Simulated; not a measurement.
# Tm2Si2O7Se, PBE: a self-consistent calculation at fixed positions

Program: an electronic-structure code (development build), plane waves with its own PAW datasets. The cell is a crystal's, with a point defect. It was generated, and needn't be a real material.

## Input

Lengths are in Å, energies in eV and positions fractional. Keys for the starting density, mixing and convergence are left out.

```yaml
crystal:
  lattice:
    - [3.58957, 4.686729, -0.002919]
    - [3.59222, -4.688759, 0.003188]
    - [1.008818, 0.002865, -4.835098]
  atoms:
    - { symbol: Tm, position: [0.697914, 0.306401, 0.492024] }
    - { symbol: Tm, position: [0.305343, 0.696031, 0.495254] }
    - { symbol: Si, position: [0.211771, 0.217939, 0.086934] }
    - { symbol: Si, position: [0.786035, 0.779597, 0.911255] }
    - { symbol: O, position: [0.379539, 0.382873, 0.787093] }
    - { symbol: O, position: [0.622253, 0.628105, 0.208492] }
    - { symbol: O, position: [0.004812, 0.002138, 0.003373] }
    - { symbol: O, position: [0.388243, 0.08533, 0.285674] }
    - { symbol: O, position: [0.923441, 0.610018, 0.722448] }
    - { symbol: O, position: [0.620099, 0.915297, 0.722278] }
    - { symbol: O, position: [0.0898, 0.392404, 0.2763] }
    - { symbol: Se, position: [0.008057, 0.649484, 0.084137] }
kpoints:
  mp_grid: { grid: [3, 3, 4], shift: [0.0, 0.0, 0.5] }
magnetization:
  spin_polarized: false
scf:
  occupations: { method: fermi_dirac }
  lower_state_search: "off"
hamiltonian:
  pseudopotentials: { kind: paw }
  xc: pbe
basis:
  ecutwfc: 420
```

## Result

- Free energy: -36540.6159 eV per cell, -3045.0513 eV per atom (its zero depends on the PAW datasets)
- Energy extrapolated to zero smearing: -36540.2113 eV per cell
- Valence electrons: 112
- k-points at the start of the run: 18
- Spin: not polarised

Electrons near each atom are the smooth valence density's integral over a sphere (radii in Å: Tm 1.40, Si 1.40, O 0.95, Se 1.40). The spheres may overlap, only waves up to 11 Å⁻¹ are summed, and the values aren't ionic charges.

| Atom | Electrons |
|---|---|
| Tm 1 | 20.92 |
| Tm 2 | 20.96 |
| Si 3 | 5.96 |
| Si 4 | 6.83 |
| O 5 | 5.75 |
| O 6 | 5.82 |
| O 7 | 5.92 |
| O 8 | 5.71 |
| O 9 | 5.80 |
| O 10 | 5.73 |
| O 11 | 5.85 |
| Se 12 | 16.09 |

Long-wave Fourier components of the smooth valence density, as its integral over the cell times exp(-iG·r), in electrons:

| h k l | d, Å | Re | Im |
|---|---|---|---|
| 0 1 0 | 5.627 | -22.4 | 11.9 |
| 1 0 0 | 5.622 | 0.35 | -0.93 |
| 0 0 1 | 4.835 | -19.0 | -8.36 |
| 1 -1 0 | 4.688 | -24.6 | -9.91 |
| 1 0 1 | 4.005 | 20.1 | -6.30 |
| 0 1 1 | 4.003 | 7.90 | 12.9 |
| 1 1 0 | 3.515 | 11.1 | 9.85 |
| 0 1 -1 | 3.404 | 9.65 | 4.64 |
| 1 0 -1 | 3.401 | 30.3 | 4.75 |
| 1 -1 1 | 3.368 | 25.0 | -3.02 |
| 1 -1 -1 | 3.363 | 35.1 | -12.2 |
| 1 1 1 | 3.167 | -39.4 | 10.3 |
| 1 -2 0 | 2.857 | 21.1 | 10.1 |
| 2 -1 0 | 2.855 | 15.4 | -8.37 |

This state isn't known to be the ground state.
